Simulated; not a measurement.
# CePb2Si2, PBEsol: a self-consistent calculation at fixed positions

Program: an electronic-structure code (development build), plane waves with its own PAW datasets. The cell is a known structure type with other elements put in, at an estimated volume. It was generated, and needn't be a real material.

## Input

Lengths are in Å, energies in eV and positions fractional. Keys for the starting density, mixing and convergence are left out.

```yaml
crystal:
  lattice:
    - [0.0, 4.49653, 0.0]
    - [4.49653, 0.0, 0.0]
    - [2.248265, 2.248265, -5.592671]
  atoms:
    - { symbol: Ce, position: [0.0, 0.0, 0.0] }
    - { symbol: Pb, position: [0.75, 0.25, 0.5] }
    - { symbol: Pb, position: [0.25, 0.75, 0.5] }
    - { symbol: Si, position: [0.3758, 0.3758, 0.2484] }
    - { symbol: Si, position: [0.6242, 0.6242, 0.7516] }
kpoints:
  mp_grid: { grid: [4, 4, 3], shift: [0.5, 0.5, 0.5] }
magnetization:
  spin_polarized: false
scf:
  occupations: { method: fermi_dirac }
  lower_state_search: "off"
hamiltonian:
  pseudopotentials: { kind: paw }
  xc: pbesol
basis:
  ecutwfc: 420
```

## Result

- Free energy: -31235.6395 eV per cell, -6247.1279 eV per atom (its zero depends on the PAW datasets)
- Energy extrapolated to zero smearing: -31235.4826 eV per cell
- Valence electrons: 48
- k-points at the start of the run: 16
- Spin: not polarised

Electrons near each atom are the smooth valence density's integral over a sphere (radii in Å: Ce 1.40, Pb 1.40, Si 1.40). The spheres may overlap, only waves up to 11 Å⁻¹ are summed, and the values aren't ionic charges.

| Atom | Electrons |
|---|---|
| Ce 1 | 9.28 |
| Pb 2 | 12.36 |
| Pb 3 | 12.36 |
| Si 4 | 3.38 |
| Si 5 | 3.38 |

Long-wave Fourier components of the smooth valence density, as its integral over the cell times exp(-iG·r), in electrons:

| h k l | d, Å | Re | Im |
|---|---|---|---|
| 0 0 1 | 5.593 | -13.9 | 0.00 |
| 0 1 0 | 4.172 | 4.01 | 0.00 |
| 0 1 1 | 4.172 | 4.01 | 0.00 |
| 1 0 0 | 4.172 | 4.01 | 0.00 |
| 1 0 1 | 4.172 | 4.01 | 0.00 |
| 1 1 1 | 3.179 | -8.39 | 0.00 |
| 1 -1 0 | 3.179 | -8.38 | 0.00 |
| 0 1 2 | 2.870 | 5.52 | 0.00 |
| 0 1 -1 | 2.870 | 5.52 | 0.00 |
| 1 0 2 | 2.870 | 5.52 | 0.00 |
| 1 0 -1 | 2.870 | 5.52 | 0.00 |
| 0 0 2 | 2.796 | 16.2 | 0.00 |
| 1 1 0 | 2.764 | 17.6 | 0.00 |
| 1 1 2 | 2.764 | 17.6 | 0.00 |

This state isn't known to be the ground state.
